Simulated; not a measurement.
# Pt4Si4Tm2, a composed functional: a self-consistent calculation at fixed positions

Program: an electronic-structure code (development build), plane waves with its own PAW datasets. The cell is a known structure type with other elements put in, then strained and with its atoms displaced. It was generated, and needn't be a real material.

## Input

Lengths are in Å, energies in eV and positions fractional. Keys for the starting density, mixing and convergence are left out.

```yaml
crystal:
  lattice:
    - [4.163564, 0.020122, 0.028259]
    - [0.020122, 4.163389, -0.04048]
    - [0.066293, -0.094963, 9.709068]
  atoms:
    - { symbol: Pt, position: [0.026454, 0.990025, 0.982337] }
    - { symbol: Pt, position: [0.502414, 0.492414, 0.997549] }
    - { symbol: Si, position: [0.93029, 0.957032, 0.496528] }
    - { symbol: Si, position: [0.478131, 0.516254, 0.519735] }
    - { symbol: Pt, position: [0.095375, 0.483013, 0.394168] }
    - { symbol: Pt, position: [0.490094, 0.016719, 0.619067] }
    - { symbol: Si, position: [0.974295, 0.492672, 0.135093] }
    - { symbol: Si, position: [0.477406, 0.012413, 0.888484] }
    - { symbol: Tm, position: [0.971081, 0.461687, 0.729221] }
    - { symbol: Tm, position: [0.548668, 0.081792, 0.247679] }
kpoints:
  mp_grid: { grid: [4, 4, 2], shift: [0.5, 0.5, 0.5] }
magnetization:
  spin_polarized: false
scf:
  occupations: { method: fermi_dirac }
  lower_state_search: "off"
hamiltonian:
  pseudopotentials: { kind: paw }
  xc: { exchange: { rpw86: 0.39, rpbe: 0.61 }, correlation: pbe }
basis:
  ecutwfc: 420
```

## Result

- Free energy: -78712.9874 eV per cell, -7871.2987 eV per atom (its zero depends on the PAW datasets)
- Energy extrapolated to zero smearing: -78712.5917 eV per cell
- Valence electrons: 134
- k-points at the start of the run: 16
- Spin: not polarised

Electrons near each atom are the smooth valence density's integral over a sphere (radii in Å: Pt 1.40, Si 1.40, Tm 1.40). The spheres may overlap, only waves up to 11 Å⁻¹ are summed, and the values aren't ionic charges.

| Atom | Electrons |
|---|---|
| Pt 1 | 17.38 |
| Pt 2 | 17.34 |
| Si 3 | 4.13 |
| Si 4 | 4.71 |
| Pt 5 | 17.56 |
| Pt 6 | 17.55 |
| Si 7 | 3.69 |
| Si 8 | 4.50 |
| Tm 9 | 20.94 |
| Tm 10 | 20.96 |

Long-wave Fourier components of the smooth valence density, as its integral over the cell times exp(-iG·r), in electrons:

| h k l | d, Å | Re | Im |
|---|---|---|---|
| 0 0 1 | 9.707 | 3.54 | 3.04 |
| 0 0 2 | 4.854 | 0.36 | -2.80 |
| 1 0 0 | 4.163 | -2.19 | -1.15 |
| 0 1 0 | 4.163 | -1.97 | -15.7 |
| 0 1 -1 | 3.853 | 7.93 | 14.1 |
| 1 0 1 | 3.845 | -2.92 | 20.9 |
| 1 0 -1 | 3.807 | -0.60 | -13.7 |
| 0 1 1 | 3.799 | -1.19 | -10.4 |
| 0 0 3 | 3.236 | 35.8 | 4.91 |
| 0 1 -2 | 3.191 | 0.69 | 25.7 |
| 1 0 2 | 3.182 | 7.87 | 6.10 |
| 1 0 -2 | 3.139 | -6.65 | -27.4 |
| 0 1 2 | 3.130 | -2.04 | -1.62 |
| 1 1 0 | 2.958 | -23.8 | 10.3 |

This state isn't known to be the ground state.
